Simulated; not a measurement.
# Ba2B4O10Pd2, r2SCAN: a self-consistent calculation at fixed positions

Program: an electronic-structure code (development build), plane waves with its own PAW datasets. The cell is a known structure type with other elements put in, then strained and with its atoms displaced. It was generated, and needn't be a real material.

## Input

Lengths are in Å, energies in eV and positions fractional. Keys for the starting density, mixing and convergence are left out.

```yaml
crystal:
  lattice:
    - [3.195316, 4.546683, 0.013809]
    - [3.220142, -4.56425, 0.008843]
    - [0.812769, -0.006579, -7.808873]
  atoms:
    - { symbol: Ba, position: [0.993443, 0.99421, 0.003303] }
    - { symbol: Ba, position: [0.984266, 0.993083, 0.50807] }
    - { symbol: B, position: [0.486587, 0.868632, 0.299712] }
    - { symbol: B, position: [0.479523, 0.875382, 0.795135] }
    - { symbol: B, position: [0.124775, 0.521262, 0.194713] }
    - { symbol: B, position: [0.119722, 0.501116, 0.695574] }
    - { symbol: O, position: [0.223871, 0.743395, 0.249183] }
    - { symbol: O, position: [0.233395, 0.762529, 0.746005] }
    - { symbol: O, position: [0.54529, 0.087963, 0.374746] }
    - { symbol: O, position: [0.538214, 0.087181, 0.88344] }
    - { symbol: O, position: [0.916239, 0.46656, 0.12357] }
    - { symbol: O, position: [0.920418, 0.456714, 0.622145] }
    - { symbol: O, position: [0.669748, 0.768218, 0.277027] }
    - { symbol: O, position: [0.658623, 0.763521, 0.762644] }
    - { symbol: O, position: [0.227646, 0.323008, 0.236752] }
    - { symbol: O, position: [0.248241, 0.333871, 0.722111] }
    - { symbol: Pd, position: [0.597232, 0.418978, 0.249829], spin: 1.0 }
    - { symbol: Pd, position: [0.58725, 0.415028, 0.745467], spin: 1.0 }
kpoints:
  mp_grid: { grid: [4, 4, 3], shift: [0.5, 0.0, 0.5] }
magnetization:
  spin_polarized: true
scf:
  occupations: { method: gaussian, width: 0.0326 }
hamiltonian:
  pseudopotentials: { kind: paw }
  xc: r2scan
basis:
  ecutwfc: 500
```

## Result

- Free energy: -32224.3884 eV per cell, -1790.2438 eV per atom (its zero depends on the PAW datasets)
- Energy extrapolated to zero smearing: -32224.3884 eV per cell
- Valence electrons: 128
- k-points at the start of the run: 24
- Spin: collinear, with every site's spin moment under 0.01 μB

Electrons near each atom are the smooth valence density's integral over a sphere (radii in Å: Ba 1.40, B 1.15, O 0.95, Pd 1.40). The spheres may overlap, only waves up to 11 Å⁻¹ are summed, and the values aren't ionic charges.

| Atom | Electrons |
|---|---|
| Ba 1 | 7.35 |
| Ba 2 | 7.38 |
| B 3 | 5.36 |
| B 4 | 5.45 |
| B 5 | 6.08 |
| B 6 | 5.75 |
| O 7 | 6.10 |
| O 8 | 6.02 |
| O 9 | 5.94 |
| O 10 | 5.91 |
| O 11 | 6.05 |
| O 12 | 6.06 |
| O 13 | 6.01 |
| O 14 | 5.99 |
| O 15 | 5.88 |
| O 16 | 6.01 |
| Pd 17 | 18.02 |
| Pd 18 | 18.18 |

Long-wave Fourier components of the smooth valence density, as its integral over the cell times exp(-iG·r), in electrons:

| h k l | d, Å | Re | Im |
|---|---|---|---|
| 0 0 1 | 7.812 | -1.50 | -0.03 |
| 0 1 0 | 5.241 | -19.8 | -7.74 |
| 1 0 0 | 5.215 | -17.9 | 10.3 |
| 1 -1 0 | 4.555 | 5.75 | -16.4 |
| 0 1 1 | 4.529 | 0.96 | 0.74 |
| 1 0 1 | 4.509 | 1.57 | -1.94 |
| 0 1 -1 | 4.195 | 0.36 | -0.38 |
| 1 0 -1 | 4.183 | -0.92 | 1.02 |
| 1 -1 -1 | 3.937 | -0.84 | -1.86 |
| 1 -1 1 | 3.933 | -1.03 | -0.15 |
| 0 0 2 | 3.906 | -51.5 | -2.20 |
| 0 1 2 | 3.264 | 30.2 | 21.4 |
| 1 0 2 | 3.255 | 28.2 | -21.6 |
| 1 1 0 | 3.192 | 7.44 | 0.57 |

This state isn't known to be the ground state.
